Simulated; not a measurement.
# OCH3F, a composed functional: a self-consistent calculation at fixed positions

Program: an electronic-structure code (development build), plane waves with its own PAW datasets. The system is an isolated atom, molecule or cluster in a periodic box.

## Input

Lengths are in Å, energies in eV and positions fractional. Keys for the starting density, mixing and convergence are left out.

```yaml
crystal:
  lattice:
    - [10.756902, 0.0, 0.0]
    - [0.0, 11.461817, 0.0]
    - [0.0, 0.0, 10.652701]
  atoms:
    - { symbol: O, position: [0.558673695, 0.444127804, 0.58500019] }
    - { symbol: C, position: [0.525235314, 0.544206892, 0.512017769] }
    - { symbol: H, position: [0.494585901, 0.38570403, 0.567544733] }
    - { symbol: H, position: [0.58902026, 0.61429597, 0.534232306] }
    - { symbol: H, position: [0.523297153, 0.521065324, 0.41499981] }
    - { symbol: F, position: [0.41097974, 0.57719539, 0.541951926] }
kpoints:
  mp_grid: { grid: [1, 1, 1], shift: [0.0, 0.0, 0.0] }
magnetization:
  spin_polarized: false
scf:
  occupations: { method: fermi_dirac, width: 0.0186 }
  lower_state_search: "off"
hamiltonian:
  pseudopotentials: { kind: paw }
  xc: { exchange: r2scan, correlation: pbe }
basis:
  ecutwfc: 500
```

## Result

- Free energy: -1677.3718 eV per cell, -279.5620 eV per atom (its zero depends on the PAW datasets)
- Energy extrapolated to zero smearing: -1677.3718 eV per cell
- Valence electrons: 20
- k-points at the start of the run: 1
- Spin: not polarised

Electrons near each atom are the smooth valence density's integral over a sphere (radii in Å: O 0.95, C 1.06, H 0.66, F 0.96). The spheres may overlap, only waves up to 11 Å⁻¹ are summed, and the values aren't ionic charges.

| Atom | Electrons |
|---|---|
| O 1 | 5.98 |
| C 2 | 5.22 |
| H 3 | 1.03 |
| H 4 | 0.91 |
| H 5 | 0.94 |
| F 6 | 6.93 |

Long-wave Fourier components of the smooth valence density, as its integral over the cell times exp(-iG·r), in electrons:

| h k l | d, Å | Re | Im |
|---|---|---|---|
| 0 1 0 | 11.462 | -17.8 | 2.39 |
| 1 0 0 | 10.757 | -17.7 | -0.30 |
| 0 0 1 | 10.653 | -18.0 | 5.29 |
| 1 1 0 | 7.844 | 17.8 | -1.72 |
| 1 -1 0 | 7.844 | 13.7 | 2.05 |
| 0 1 1 | 7.803 | 16.3 | -7.17 |
| 0 1 -1 | 7.803 | 15.7 | 2.13 |
| 1 0 1 | 7.569 | 15.7 | -4.10 |
| 1 0 -1 | 7.569 | 16.2 | 5.16 |
| 1 1 1 | 6.316 | -16.1 | 6.46 |
| 1 1 -1 | 6.316 | -15.9 | -3.19 |
| 1 -1 1 | 6.316 | -11.8 | 0.91 |
| 1 -1 -1 | 6.316 | -12.9 | -5.72 |
| 0 2 0 | 5.731 | 12.0 | -3.84 |

This state isn't known to be the ground state.
